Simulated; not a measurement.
# Ba3MgNb2O9, a composed functional: a self-consistent calculation at fixed positions

Program: an electronic-structure code (development build), plane waves with its own PAW datasets. The cell is strained, with displaced atoms. It was generated, and needn't be a real material.

## Input

Lengths are in Å, energies in eV and positions fractional. Keys for the starting density, mixing and convergence are left out.

```yaml
crystal:
  lattice:
    - [5.830597, -0.089702, 0.059132]
    - [-2.992983, 4.981865, 0.060122]
    - [0.072566, 0.127092, 7.264268]
  atoms:
    - { symbol: Ba, position: [0.325847, 0.679557, 0.671291] }
    - { symbol: Ba, position: [0.643188, 0.307314, 0.339384] }
    - { symbol: Ba, position: [0.983195, 0.990719, 0.997047] }
    - { symbol: Mg, position: [0.019534, 0.982196, 0.489976] }
    - { symbol: Nb, position: [0.328743, 0.679977, 0.172784] }
    - { symbol: Nb, position: [0.659437, 0.320109, 0.820507] }
    - { symbol: O, position: [0.491042, 0.992399, 0.986285] }
    - { symbol: O, position: [0.987333, 0.497131, 0.000959] }
    - { symbol: O, position: [0.505729, 0.500299, 0.997668] }
    - { symbol: O, position: [0.150595, 0.331297, 0.319439] }
    - { symbol: O, position: [0.631633, 0.805311, 0.326056] }
    - { symbol: O, position: [0.188444, 0.818723, 0.330488] }
    - { symbol: O, position: [0.313547, 0.16569, 0.674352] }
    - { symbol: O, position: [0.815009, 0.653684, 0.682633] }
    - { symbol: O, position: [0.84402, 0.172614, 0.678348] }
kpoints:
  mp_grid: { grid: [4, 4, 3], shift: [0.0, 0.0, 0.5] }
magnetization:
  spin_polarized: false
scf:
  occupations: { method: fermi_dirac }
  lower_state_search: "off"
hamiltonian:
  pseudopotentials: { kind: paw }
  xc: { exchange: { slater: 0.32, pbe: 0.68 }, correlation: vwn5 }
basis:
  ecutwfc: 420
```

## Result

- Free energy: -33982.3806 eV per cell, -2265.4920 eV per atom (its zero depends on the PAW datasets)
- Energy extrapolated to zero smearing: -33982.3806 eV per cell
- Valence electrons: 120
- k-points at the start of the run: 26
- Spin: not polarised

Electrons near each atom are the smooth valence density's integral over a sphere (radii in Å: Ba 1.40, Mg 1.40, Nb 1.40, O 0.95). The spheres may overlap, only waves up to 11 Å⁻¹ are summed, and the values aren't ionic charges.

| Atom | Electrons |
|---|---|
| Ba 1 | 7.42 |
| Ba 2 | 7.40 |
| Ba 3 | 7.42 |
| Mg 4 | 9.47 |
| Nb 5 | 12.17 |
| Nb 6 | 11.93 |
| O 7 | 5.81 |
| O 8 | 5.72 |
| O 9 | 5.70 |
| O 10 | 5.71 |
| O 11 | 5.73 |
| O 12 | 5.83 |
| O 13 | 5.71 |
| O 14 | 5.76 |
| O 15 | 5.69 |

Long-wave Fourier components of the smooth valence density, as its integral over the cell times exp(-iG·r), in electrons:

| h k l | d, Å | Re | Im |
|---|---|---|---|
| 0 0 1 | 7.260 | 2.75 | 0.84 |
| 1 -1 0 | 5.089 | -4.26 | -1.35 |
| 1 0 0 | 4.949 | -2.78 | -2.06 |
| 0 1 0 | 4.933 | -0.35 | 1.48 |
| 1 -1 -1 | 4.168 | -24.6 | 0.35 |
| 1 -1 1 | 4.166 | 3.22 | 2.69 |
| 1 0 1 | 4.160 | -24.9 | 2.71 |
| 0 1 1 | 4.150 | 3.28 | 0.20 |
| 1 0 -1 | 4.023 | 3.69 | 1.72 |
| 0 1 -1 | 4.013 | -25.0 | -0.25 |
| 0 0 2 | 3.630 | -5.07 | 2.35 |
| 1 0 2 | 2.978 | 1.60 | -1.60 |
| 0 1 2 | 2.975 | 16.3 | 2.95 |
| 1 -1 -2 | 2.955 | 2.16 | -1.96 |

This state isn't known to be the ground state.
